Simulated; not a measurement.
# Ta2O7SrLi2, a composed functional: a self-consistent calculation at fixed positions

Program: an electronic-structure code (development build), plane waves with its own PAW datasets. The cell is strained, with displaced atoms. It was generated, and needn't be a real material.

## Input

Lengths are in Å, energies in eV and positions fractional. Keys for the starting density, mixing and convergence are left out.

```yaml
crystal:
  lattice:
    - [-0.0237, 3.942756, -0.024862]
    - [3.912307, -0.0237, -0.007736]
    - [1.962127, 2.016808, -9.108519]
  atoms:
    - { symbol: Ta, position: [0.386325, 0.394266, 0.227865] }
    - { symbol: Ta, position: [0.605991, 0.639204, 0.753189] }
    - { symbol: O, position: [0.322037, 0.301606, 0.436721] }
    - { symbol: O, position: [0.734724, 0.769277, 0.54994] }
    - { symbol: O, position: [0.576143, 0.105364, 0.79819] }
    - { symbol: O, position: [0.123452, 0.667228, 0.774076] }
    - { symbol: O, position: [0.356351, 0.920934, 0.200088] }
    - { symbol: O, position: [0.856597, 0.395104, 0.200318] }
    - { symbol: Sr, position: [0.01706, 0.956562, 0.02565] }
    - { symbol: O, position: [0.527159, 0.481245, 0.994728] }
    - { symbol: Li, position: [0.77854, 0.286865, 0.478366] }
    - { symbol: Li, position: [0.247819, 0.743463, 0.483495] }
kpoints:
  mp_grid: { grid: [5, 5, 2], shift: [0.5, 0.0, 0.5] }
magnetization:
  spin_polarized: false
scf:
  occupations: { method: fermi_dirac }
  lower_state_search: "off"
hamiltonian:
  pseudopotentials: { kind: paw }
  xc: { exchange: r2scan, correlation: pbe }
basis:
  ecutwfc: 500
```

## Result

- Free energy: -27846.8225 eV per cell, -2320.5685 eV per atom (its zero depends on the PAW datasets)
- Energy extrapolated to zero smearing: -27846.8225 eV per cell
- Valence electrons: 84
- k-points at the start of the run: 25
- Spin: not polarised

Electrons near each atom are the smooth valence density's integral over a sphere (radii in Å: Ta 1.40, O 0.95, Sr 1.40, Li 1.40). The spheres may overlap, only waves up to 11 Å⁻¹ are summed, and the values aren't ionic charges.

| Atom | Electrons |
|---|---|
| Ta 1 | 12.09 |
| Ta 2 | 11.92 |
| O 3 | 5.81 |
| O 4 | 5.84 |
| O 5 | 5.83 |
| O 6 | 5.85 |
| O 7 | 5.90 |
| O 8 | 5.92 |
| Sr 9 | 8.12 |
| O 10 | 5.76 |
| Li 11 | 3.39 |
| Li 12 | 3.42 |

Long-wave Fourier components of the smooth valence density, as its integral over the cell times exp(-iG·r), in electrons:

| h k l | d, Å | Re | Im |
|---|---|---|---|
| 0 0 1 | 9.092 | 6.35 | -1.90 |
| 0 0 2 | 4.546 | -11.6 | -3.78 |
| 1 0 1 | 3.863 | -11.3 | -2.24 |
| 1 0 0 | 3.843 | -14.9 | -0.88 |
| 0 1 1 | 3.828 | -14.4 | 1.39 |
| 0 1 0 | 3.821 | -10.5 | 3.08 |
| 1 0 2 | 3.324 | 13.5 | -0.65 |
| 0 1 2 | 3.293 | 12.8 | -1.65 |
| 1 0 -1 | 3.286 | 11.5 | 0.60 |
| 0 1 -1 | 3.281 | 16.2 | -2.33 |
| 0 0 3 | 3.030 | -15.2 | -5.77 |
| 1 -1 0 | 2.794 | 8.16 | -5.71 |
| 1 1 1 | 2.760 | 8.16 | -3.94 |
| 1 0 3 | 2.690 | 1.82 | -0.52 |

This state isn't known to be the ground state.
